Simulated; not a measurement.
# Sr4Ir4Al2, r2SCAN: a self-consistent calculation at fixed positions

Program: an electronic-structure code (development build), plane waves with its own PAW datasets. The cell is a known structure type with other elements put in, then strained and with its atoms displaced. It was generated, and needn't be a real material.

## Input

Lengths are in Å, energies in eV and positions fractional. Keys for the starting density, mixing and convergence are left out.

```yaml
crystal:
  lattice:
    - [-5.188249, 0.007264, 3.020514]
    - [5.156423, 0.010026, 2.965672]
    - [-0.013847, 7.733164, 3.015383]
  atoms:
    - { symbol: Sr, position: [0.314221, 0.651102, 0.092206] }
    - { symbol: Sr, position: [0.781015, 0.430866, 0.903653] }
    - { symbol: Sr, position: [0.389304, 0.544152, 0.599167] }
    - { symbol: Sr, position: [0.155974, 7.6e-05, 0.400164] }
    - { symbol: Ir, position: [0.75199, 0.061034, 0.239698] }
    - { symbol: Ir, position: [0.289959, 0.989635, 0.755682] }
    - { symbol: Ir, position: [0.808313, 0.00093, 0.737965] }
    - { symbol: Ir, position: [0.737951, 0.57632, 0.26389] }
    - { symbol: Al, position: [0.995651, 0.006383, 0.988135] }
    - { symbol: Al, position: [0.752993, 0.22575, 0.495797] }
kpoints:
  mp_grid: { grid: [4, 4, 3], shift: [0.0, 0.0, 0.5] }
magnetization:
  spin_polarized: false
scf:
  occupations: { method: fermi_dirac }
  lower_state_search: "off"
hamiltonian:
  pseudopotentials: { kind: paw }
  xc: r2scan
basis:
  ecutwfc: 500
```

## Result

- Free energy: -63100.7150 eV per cell, -6310.0715 eV per atom (its zero depends on the PAW datasets)
- Energy extrapolated to zero smearing: -63100.6299 eV per cell
- Valence electrons: 114
- k-points at the start of the run: 26
- Spin: not polarised

Electrons near each atom are the smooth valence density's integral over a sphere (radii in Å: Sr 1.40, Ir 1.40, Al 1.40). The spheres may overlap, only waves up to 11 Å⁻¹ are summed, and the values aren't ionic charges.

| Atom | Electrons |
|---|---|
| Sr 1 | 8.08 |
| Sr 2 | 8.11 |
| Sr 3 | 8.11 |
| Sr 4 | 8.10 |
| Ir 5 | 16.01 |
| Ir 6 | 16.00 |
| Ir 7 | 16.03 |
| Ir 8 | 15.95 |
| Al 9 | 2.43 |
| Al 10 | 2.38 |

Long-wave Fourier components of the smooth valence density, as its integral over the cell times exp(-iG·r), in electrons:

| h k l | d, Å | Re | Im |
|---|---|---|---|
| 0 0 1 | 7.724 | -0.66 | 0.33 |
| 1 -1 0 | 5.172 | 3.03 | 1.68 |
| 1 0 1 | 4.940 | 21.4 | 4.70 |
| 1 0 0 | 4.926 | -0.54 | 19.2 |
| 0 1 1 | 4.900 | -2.18 | 19.4 |
| 0 1 0 | 4.884 | 20.1 | 5.04 |
| 1 -1 -1 | 4.299 | -11.8 | 2.33 |
| 1 -1 1 | 4.296 | -9.72 | -1.23 |
| 0 0 2 | 3.862 | -38.5 | -0.06 |
| 1 0 2 | 3.669 | -7.58 | -15.3 |
| 0 1 2 | 3.654 | -19.7 | 3.69 |
| 1 0 -1 | 3.652 | -16.8 | 5.01 |
| 0 1 -1 | 3.635 | -8.49 | -14.7 |
| 1 -1 -2 | 3.095 | -22.4 | -0.51 |

This state isn't known to be the ground state.
